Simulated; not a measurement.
# Cu2FeSnS4, r2SCAN: a self-consistent calculation at fixed positions

Program: an electronic-structure code (development build), plane waves with its own PAW datasets. The cell is disordered. It was generated, and needn't be a real material.

## Input

Lengths are in Å, energies in eV and positions fractional. Keys for the starting density, mixing and convergence are left out.

```yaml
crystal:
  lattice:
    - [5.411512, -1.709744, -0.3136]
    - [-0.281883, 5.399374, 0.585533]
    - [0.282279, -0.606077, 6.075678]
  atoms:
    - { symbol: Cu, position: [0.302837, 0.405308, 0.70006] }
    - { symbol: Cu, position: [0.145569, 0.126566, 0.275749] }
    - { symbol: Fe, position: [0.730288, 0.274505, 0.081994] }
    - { symbol: Sn, position: [0.60798, 0.052657, 0.607843] }
    - { symbol: S, position: [0.783077, 0.785982, 0.938135] }
    - { symbol: S, position: [0.471858, 0.656155, 0.278658] }
    - { symbol: S, position: [0.883562, 0.614777, 0.441812] }
    - { symbol: S, position: [0.252947, 0.810338, 0.956663] }
kpoints:
  mp_grid: { grid: [4, 4, 3], shift: [0.0, 0.0, 0.5] }
magnetization:
  spin_polarized: false
scf:
  occupations: { method: cold, width: 0.1047 }
  lower_state_search: "off"
hamiltonian:
  pseudopotentials: { kind: paw }
  xc: r2scan
basis:
  ecutwfc: 500
```

## Result

- Free energy: -27401.3923 eV per cell, -3425.1740 eV per atom (its zero depends on the PAW datasets)
- Energy extrapolated to zero smearing: -27401.3901 eV per cell
- Valence electrons: 92
- k-points at the start of the run: 26
- Spin: not polarised

Electrons near each atom are the smooth valence density's integral over a sphere (radii in Å: Cu 1.40, Fe 1.40, Sn 1.40, S 1.32). The spheres may overlap, only waves up to 11 Å⁻¹ are summed, and the values aren't ionic charges.

| Atom | Electrons |
|---|---|
| Cu 1 | 17.96 |
| Cu 2 | 17.97 |
| Fe 3 | 14.86 |
| Sn 4 | 11.97 |
| S 5 | 5.04 |
| S 6 | 4.99 |
| S 7 | 5.01 |
| S 8 | 5.04 |

Long-wave Fourier components of the smooth valence density, as the integral over the cell of the density times exp(-iG·r), in electrons:

| h k l | d, Å | Re | Im |
|---|---|---|---|
| 0 0 1 | 6.111 | -1.17 | -3.72 |
| 1 0 0 | 5.315 | -5.79 | -6.66 |
| 0 1 0 | 5.086 | 2.96 | -24.0 |
| 1 -1 0 | 4.571 | 8.35 | 6.07 |
| 1 0 1 | 4.056 | 7.55 | -5.31 |
| 1 0 -1 | 3.966 | -0.84 | 26.6 |
| 0 1 1 | 3.936 | -7.08 | -13.5 |
| 0 1 -1 | 3.883 | 3.88 | 13.1 |
| 1 -1 1 | 3.673 | -22.2 | -10.3 |
| 1 -1 -1 | 3.648 | 2.53 | -2.77 |
| 1 1 0 | 3.158 | 0.42 | 4.52 |
| 0 0 2 | 3.055 | -14.5 | -15.9 |
| 1 1 1 | 2.831 | -16.6 | -17.5 |
| 2 -1 0 | 2.796 | 20.2 | -41.8 |

This state isn't known to be the ground state. Spin polarisation was switched off, and a magnetic state may lie much lower.
